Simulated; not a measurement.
# Ca8O2Sb4, PBE: a self-consistent calculation at fixed positions

Program: an electronic-structure code (development build), plane waves with its own PAW datasets. The cell is a slab in vacuum. It was generated, and needn't be a real material.

## Input

Lengths are in Å, energies in eV and positions fractional. Keys for the starting density, mixing and convergence are left out.

```yaml
crystal:
  lattice:
    - [10.585714, 0.0, 0.0]
    - [3.142521, 8.323372, 0.0]
    - [0.0, 0.0, 19.93346504]
  atoms:
    - { symbol: Ca, position: [0.400368, 0.02553, 0.42022396] }
    - { symbol: Ca, position: [0.017871, 0.045794, 0.52339255] }
    - { symbol: Ca, position: [0.708578, 0.992977, 0.47481266] }
    - { symbol: Ca, position: [0.288145, 0.057283, 0.57730507] }
    - { symbol: Ca, position: [0.102458, 0.363688, 0.43992344] }
    - { symbol: Ca, position: [0.707345, 0.362271, 0.54769615] }
    - { symbol: Ca, position: [0.306678, 0.710744, 0.48279936] }
    - { symbol: Ca, position: [0.920144, 0.731359, 0.59573181] }
    - { symbol: O, position: [0.180758, 0.006322, 0.4616628] }
    - { symbol: O, position: [0.787227, 0.063137, 0.55218085] }
    - { symbol: Sb, position: [0.964626, 0.74268, 0.42552644] }
    - { symbol: Sb, position: [0.562894, 0.780767, 0.53344418] }
    - { symbol: Sb, position: [0.826216, 0.256362, 0.40426819] }
    - { symbol: Sb, position: [0.420159, 0.302187, 0.50844336] }
kpoints:
  mp_grid: { grid: [2, 2, 1], shift: [0.0, 0.0, 0.0] }
magnetization:
  spin_polarized: false
scf:
  occupations: { method: fermi_dirac }
hamiltonian:
  pseudopotentials: { kind: paw }
  xc: pbe
basis:
  ecutwfc: 420
```

## Result

- Free energy: -41611.7820 eV per cell, -2972.2701 eV per atom (its zero depends on the PAW datasets)
- Energy extrapolated to zero smearing: -41611.6406 eV per cell
- Valence electrons: 152
- k-points at the start of the run: 4
- Spin: not polarised

Electrons near each atom are the smooth valence density's integral over a sphere (radii in Å: Ca 1.40, O 0.95, Sb 1.40). The spheres may overlap, only waves up to 11 Å⁻¹ are summed, and the values aren't ionic charges.

| Atom | Electrons |
|---|---|
| Ca 1 | 8.44 |
| Ca 2 | 8.68 |
| Ca 3 | 8.84 |
| Ca 4 | 8.39 |
| Ca 5 | 8.31 |
| Ca 6 | 8.34 |
| Ca 7 | 8.33 |
| Ca 8 | 8.25 |
| O 9 | 5.57 |
| O 10 | 5.60 |
| Sb 11 | 13.04 |
| Sb 12 | 13.14 |
| Sb 13 | 13.00 |
| Sb 14 | 13.10 |

Long-wave Fourier components of the smooth valence density, as its integral over the cell times exp(-iG·r), in electrons:

| h k l | d, Å | Re | Im |
|---|---|---|---|
| 0 0 1 | 19.933 | -139 | -7.30 |
| 0 0 2 | 9.967 | 106 | 11.4 |
| 1 0 0 | 9.903 | 5.72 | 7.76 |
| 1 0 1 | 8.869 | -2.44 | -13.7 |
| 1 0 -1 | 8.869 | -2.35 | 2.44 |
| 0 1 0 | 8.323 | 28.1 | -4.83 |
| 1 1 0 | 7.891 | 0.01 | 2.47 |
| 0 1 1 | 7.681 | -32.5 | 5.32 |
| 0 1 -1 | 7.681 | -19.9 | 3.13 |
| 1 1 1 | 7.337 | 0.01 | -4.24 |
| 1 1 -1 | 7.337 | -1.24 | -1.02 |
| 1 0 2 | 7.025 | -4.14 | 14.8 |
| 1 0 -2 | 7.025 | -7.73 | -14.0 |
| 0 0 3 | 6.644 | -63.2 | -10.8 |

This state isn't known to be the ground state.
